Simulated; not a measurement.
# N2Li8H2, PBE: a self-consistent calculation at fixed positions

Program: an electronic-structure code (development build), plane waves with its own PAW datasets. The cell is strained, with displaced atoms. It was generated, and needn't be a real material.

## Input

Lengths are in Å, energies in eV and positions fractional. Keys for the starting density, mixing and convergence are left out.

```yaml
crystal:
  lattice:
    - [-0.000268, 4.883701, 0.034679]
    - [4.775394, -0.000268, 0.027294]
    - [2.359922, 2.406597, -4.727867]
  atoms:
    - { symbol: "N", position: [0.877902, 0.620376, 0.746169] }
    - { symbol: "N", position: [0.146058, 0.377541, 0.250006] }
    - { symbol: Li, position: [0.80829, 0.961908, 0.463181] }
    - { symbol: Li, position: [0.503645, 0.718229, 0.93075] }
    - { symbol: Li, position: [0.233279, 0.601501, 0.442284] }
    - { symbol: Li, position: [0.080143, 0.326718, 0.947348] }
    - { symbol: Li, position: [0.188155, 0.03999, 0.559011] }
    - { symbol: Li, position: [0.530132, 0.25181, 0.059275] }
    - { symbol: Li, position: [0.753463, 0.416721, 0.566972] }
    - { symbol: Li, position: [0.893257, 0.678233, 0.072048] }
    - { symbol: H, position: [0.368332, 0.104763, 0.766007] }
    - { symbol: H, position: [0.635837, 0.861556, 0.244869] }
kpoints:
  mp_grid: { grid: [4, 4, 4], shift: [0.0, 0.0, 0.0] }
magnetization:
  spin_polarized: false
scf:
  occupations: { method: fermi_dirac }
  lower_state_search: "off"
hamiltonian:
  pseudopotentials: { kind: paw }
  xc: pbe
basis:
  ecutwfc: 420
```

## Result

- Free energy: -2441.6162 eV per cell, -203.4680 eV per atom (its zero depends on the PAW datasets)
- Energy extrapolated to zero smearing: -2441.6161 eV per cell
- Valence electrons: 36
- k-points at the start of the run: 36
- Spin: not polarised

Electrons near each atom are the smooth valence density's integral over a sphere (radii in Å: N 1.02, Li 1.40, H 0.66). The spheres may overlap, only waves up to 11 Å⁻¹ are summed, and the values aren't ionic charges.

| Atom | Electrons |
|---|---|
| N 1 | 4.85 |
| N 2 | 4.78 |
| Li 3 | 3.31 |
| Li 4 | 3.58 |
| Li 5 | 3.48 |
| Li 6 | 3.35 |
| Li 7 | 3.33 |
| Li 8 | 3.35 |
| Li 9 | 3.34 |
| Li 10 | 3.26 |
| H 11 | 0.65 |
| H 12 | 0.66 |

Long-wave Fourier components of the smooth valence density, as its integral over the cell times exp(-iG·r), in electrons:

| h k l | d, Å | Re | Im |
|---|---|---|---|
| 0 0 1 | 4.758 | -0.14 | 0.31 |
| 1 0 0 | 4.370 | 6.08 | 0.37 |
| 1 0 1 | 4.319 | -7.47 | 0.77 |
| 0 1 0 | 4.288 | -7.14 | 0.28 |
| 0 1 1 | 4.248 | -6.76 | -0.35 |
| 1 -1 0 | 3.414 | 0.86 | -0.22 |
| 1 1 1 | 3.414 | 0.70 | -0.07 |
| 1 1 0 | 2.798 | -8.37 | 0.07 |
| 1 -1 -1 | 2.777 | -6.89 | 0.56 |
| 1 -1 1 | 2.772 | 7.76 | -0.23 |
| 1 1 2 | 2.750 | 7.51 | 0.25 |
| 1 0 -1 | 2.678 | 1.10 | 0.19 |
| 0 1 -1 | 2.656 | 0.33 | -0.44 |
| 1 0 2 | 2.643 | 0.13 | 0.10 |

This state isn't known to be the ground state.
